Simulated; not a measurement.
# K4P4I2Hg2, PBE: a self-consistent calculation at fixed positions

Program: an electronic-structure code (development build), plane waves with its own PAW datasets. The cell is a known structure type with other elements put in, then strained and with its atoms displaced. It was generated, and needn't be a real material.

## Input

Lengths are in Å, energies in eV and positions fractional. Keys for the starting density, mixing and convergence are left out.

```yaml
crystal:
  lattice:
    - [-0.015478, -0.17693, 6.860662]
    - [6.874987, -0.011414, -0.015529]
    - [3.432447, 7.739615, -3.636937]
  atoms:
    - { symbol: K, position: [0.829639, 0.41884, 0.637307] }
    - { symbol: K, position: [0.168009, 0.602369, 0.347905] }
    - { symbol: K, position: [0.678669, 0.050756, 0.370054] }
    - { symbol: K, position: [0.315659, 0.949115, 0.635527] }
    - { symbol: P, position: [0.615942, 0.626922, 0.204806] }
    - { symbol: P, position: [0.398298, 0.405288, 0.801807] }
    - { symbol: P, position: [0.891795, 0.812272, 0.799204] }
    - { symbol: P, position: [0.081864, 0.194778, 0.192171] }
    - { symbol: I, position: [0.257484, 0.999932, 0.993906] }
    - { symbol: I, position: [0.743153, 0.998282, 0.995555] }
    - { symbol: Hg, position: [0.749321, 0.50512, 0.001324] }
    - { symbol: Hg, position: [0.260904, 0.47614, 0.014178] }
kpoints:
  mp_grid: { grid: [3, 3, 3], shift: [0.0, 0.5, 0.0] }
magnetization:
  spin_polarized: false
scf:
  occupations: { method: fermi_dirac }
  lower_state_search: "off"
hamiltonian:
  pseudopotentials: { kind: paw }
  xc: pbe
basis:
  ecutwfc: 420
```

## Result

- Free energy: -51825.0344 eV per cell, -4318.7529 eV per atom (its zero depends on the PAW datasets)
- Energy extrapolated to zero smearing: -51824.8768 eV per cell
- Valence electrons: 130
- k-points at the start of the run: 14
- Spin: not polarised

Electrons near each atom are the smooth valence density's integral over a sphere (radii in Å: K 1.40, P 1.39, I 1.40, Hg 1.40). The spheres may overlap, only waves up to 11 Å⁻¹ are summed, and the values aren't ionic charges.

| Atom | Electrons |
|---|---|
| K 1 | 7.83 |
| K 2 | 7.83 |
| K 3 | 7.83 |
| K 4 | 7.83 |
| P 5 | 4.17 |
| P 6 | 4.21 |
| P 7 | 4.15 |
| P 8 | 4.23 |
| I 9 | 15.04 |
| I 10 | 15.04 |
| Hg 11 | 18.63 |
| Hg 12 | 18.57 |

Long-wave Fourier components of the smooth valence density, as its integral over the cell times exp(-iG·r), in electrons:

| h k l | d, Å | Re | Im |
|---|---|---|---|
| 0 0 1 | 7.649 | 52.9 | -1.00 |
| 1 0 -1 | 6.379 | -1.66 | 0.13 |
| 0 1 0 | 6.279 | -7.28 | -0.49 |
| 0 1 1 | 6.263 | -7.87 | 0.31 |
| 1 0 0 | 6.137 | -1.16 | 0.77 |
| 1 -1 -1 | 4.865 | 3.08 | -0.04 |
| 1 1 0 | 4.843 | -4.04 | -0.42 |
| 1 0 -2 | 4.197 | -0.39 | 1.82 |
| 1 -1 -2 | 4.170 | 7.78 | -0.35 |
| 1 1 -1 | 4.166 | -12.1 | 0.05 |
| 0 1 -1 | 4.103 | -8.07 | -4.10 |
| 0 1 2 | 4.089 | -6.04 | 1.79 |
| 1 -1 0 | 4.043 | -6.11 | -0.50 |
| 1 1 1 | 4.021 | 7.08 | 0.19 |

This state isn't known to be the ground state.
